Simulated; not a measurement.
# Tl2Au2P2Se6, PBE with spin-orbit coupling: a self-consistent calculation at fixed positions

Program: an electronic-structure code (development build), plane waves with its own PAW datasets. The cell is strained, with displaced atoms. It was generated, and needn't be a real material.

## Input

Lengths are in Å, energies in eV and positions fractional. Keys for the starting density, mixing and convergence are left out.

```yaml
crystal:
  lattice:
    - [5.717531, 3.465482, -0.141981]
    - [5.744459, -3.511468, -0.008687]
    - [-1.711527, -3.347411, -6.846972]
  atoms:
    - { symbol: Tl, position: [0.061472, 0.286643, 0.764946] }
    - { symbol: Tl, position: [0.939393, 0.764751, 0.220658] }
    - { symbol: Au, position: [0.26484, 0.766956, 0.013396] }
    - { symbol: Au, position: [0.787869, 0.22239, 0.001428] }
    - { symbol: P, position: [0.391464, 0.035905, 0.318658] }
    - { symbol: P, position: [0.631385, 0.973586, 0.66175] }
    - { symbol: Se, position: [0.403366, 0.239837, 0.179266] }
    - { symbol: Se, position: [0.604332, 0.746567, 0.795378] }
    - { symbol: Se, position: [0.004569, 0.804752, 0.666123] }
    - { symbol: Se, position: [0.520561, 0.683951, 0.333216] }
    - { symbol: Se, position: [0.040791, 0.162779, 0.341866] }
    - { symbol: Se, position: [0.481172, 0.31469, 0.660047] }
kpoints:
  mp_grid: { grid: [4, 3, 3], shift: [0.5, 0.0, 0.0] }
magnetization:
  noncollinear: true
  spin_orbit: true
scf:
  occupations: { method: fermi_dirac, width: 0.1466 }
hamiltonian:
  pseudopotentials: { kind: paw_fr }
  xc: pbe
basis:
  ecutwfc: 420
```

## Result

- Free energy: -83657.7606 eV per cell, -6971.4801 eV per atom (its zero depends on the PAW datasets)
- Energy extrapolated to zero smearing: -83657.7513 eV per cell
- Valence electrons: 170
- k-points at the start of the run: 18
- Spin: spinor wavefunctions, with every site's spin moment under 0.01 μB

Electrons near each atom are the smooth valence density's integral over a sphere (radii in Å: Tl 1.40, Au 1.40, P 1.39, Se 1.40). The spheres may overlap, only waves up to 11 Å⁻¹ are summed, and the values aren't ionic charges.

| Atom | Electrons |
|---|---|
| Tl 1 | 11.18 |
| Tl 2 | 11.20 |
| Au 3 | 17.97 |
| Au 4 | 17.89 |
| P 5 | 6.36 |
| P 6 | 5.76 |
| Se 7 | 15.66 |
| Se 8 | 15.37 |
| Se 9 | 15.15 |
| Se 10 | 15.43 |
| Se 11 | 15.23 |
| Se 12 | 15.32 |

Long-wave Fourier components of the smooth valence density, as its integral over the cell times exp(-iG·r), in electrons:

| h k l | d, Å | Re | Im |
|---|---|---|---|
| 0 0 1 | 6.932 | 13.4 | -0.81 |
| 0 1 0 | 5.766 | 11.9 | 1.46 |
| 1 0 -1 | 5.625 | 12.3 | -0.76 |
| 1 1 0 | 5.579 | 17.0 | -2.92 |
| 1 0 0 | 5.275 | -6.31 | -3.28 |
| 0 1 1 | 5.157 | -4.42 | -7.02 |
| 1 1 -1 | 4.933 | 27.9 | 1.25 |
| 0 1 -1 | 3.947 | 6.91 | 5.03 |
| 1 1 1 | 3.928 | 6.15 | -4.27 |
| 1 0 -2 | 3.810 | 11.1 | -2.46 |
| 1 0 1 | 3.494 | -12.0 | 1.77 |
| 1 -1 -1 | 3.486 | -29.2 | 7.72 |
| 0 0 2 | 3.466 | -30.7 | -6.85 |
| 0 1 2 | 3.395 | -6.83 | -3.98 |

This state isn't known to be the ground state.
